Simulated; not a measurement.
# O3HfCa, a composed functional: a self-consistent calculation at fixed positions

Program: an electronic-structure code (development build), plane waves with its own PAW datasets. The cell is a known structure type with other elements put in, then strained and with its atoms displaced. It was generated, and needn't be a real material.

## Input

Lengths are in Å, energies in eV and positions fractional. Keys for the starting density, mixing and convergence are left out.

```yaml
crystal:
  lattice:
    - [4.122931, -0.043358, -0.03809]
    - [-0.043358, 4.097464, -0.028398]
    - [-0.03809, -0.028398, 4.067283]
  atoms:
    - { symbol: O, position: [0.502399, 0.493927, 0.991678] }
    - { symbol: O, position: [0.996359, 0.501034, 0.499479] }
    - { symbol: O, position: [0.502261, 0.996992, 0.499609] }
    - { symbol: Hf, position: [0.502814, 0.506329, 0.498067] }
    - { symbol: Ca, position: [0.997685, 0.987509, 0.987697] }
kpoints:
  mp_grid: { grid: [3, 3, 3], shift: [0, 0, 0] }
magnetization:
  spin_polarized: false
scf:
  occupations: { method: cold, width: 0.0408 }
hamiltonian:
  pseudopotentials: { kind: paw }
  xc: { exchange: pbe, correlation: pbe, exx: { coeff: 0.3 } }
basis:
  ecutwfc: 420
```

## Result

The hybrid ran on the mesh above. Its free energy and density were then corrected to a 5×5×5 mesh, by adding the change that a PBE run showed between the two meshes.

- Free energy: -19247.7418 eV per cell, -3849.5484 eV per atom (its zero depends on the PAW datasets)
- Valence electrons: 54
- k-points at the start of the run: 14
- Spin: not polarised

Electrons near each atom are the smooth valence density's integral over a sphere (radii in Å: O 0.95, Hf 1.40, Ca 1.40). The spheres may overlap, only waves up to 11 Å⁻¹ are summed, and the values aren't ionic charges.

| Atom | Electrons |
|---|---|
| O 1 | 5.81 |
| O 2 | 5.80 |
| O 3 | 5.80 |
| Hf 4 | 24.60 |
| Ca 5 | 8.20 |

Long-wave Fourier components of the smooth valence density, as the integral over the cell of the density times exp(-iG·r), in electrons:

| h k l | d, Å | Re | Im |
|---|---|---|---|
| 1 0 0 | 4.122 | -18.8 | 0.75 |
| 0 1 0 | 4.096 | -18.8 | 1.29 |
| 0 0 1 | 4.066 | -18.8 | 0.54 |
| 1 -1 0 | 2.937 | 18.0 | -0.20 |
| 1 0 -1 | 2.922 | 17.9 | -0.71 |
| 0 1 -1 | 2.907 | 17.8 | -0.94 |
| 1 1 0 | 2.875 | 17.7 | -0.46 |
| 1 0 1 | 2.868 | 17.7 | 0.06 |
| 0 1 1 | 2.866 | 17.6 | -0.15 |
| 1 -1 -1 | 2.385 | 1.21 | -1.22 |
| 1 -1 1 | 2.377 | 1.27 | -0.43 |
| 1 1 -1 | 2.374 | 1.29 | 1.03 |
| 1 1 1 | 2.322 | 1.09 | 1.76 |
| 2 0 0 | 2.061 | 26.0 | -0.37 |

This state isn't known to be the ground state.
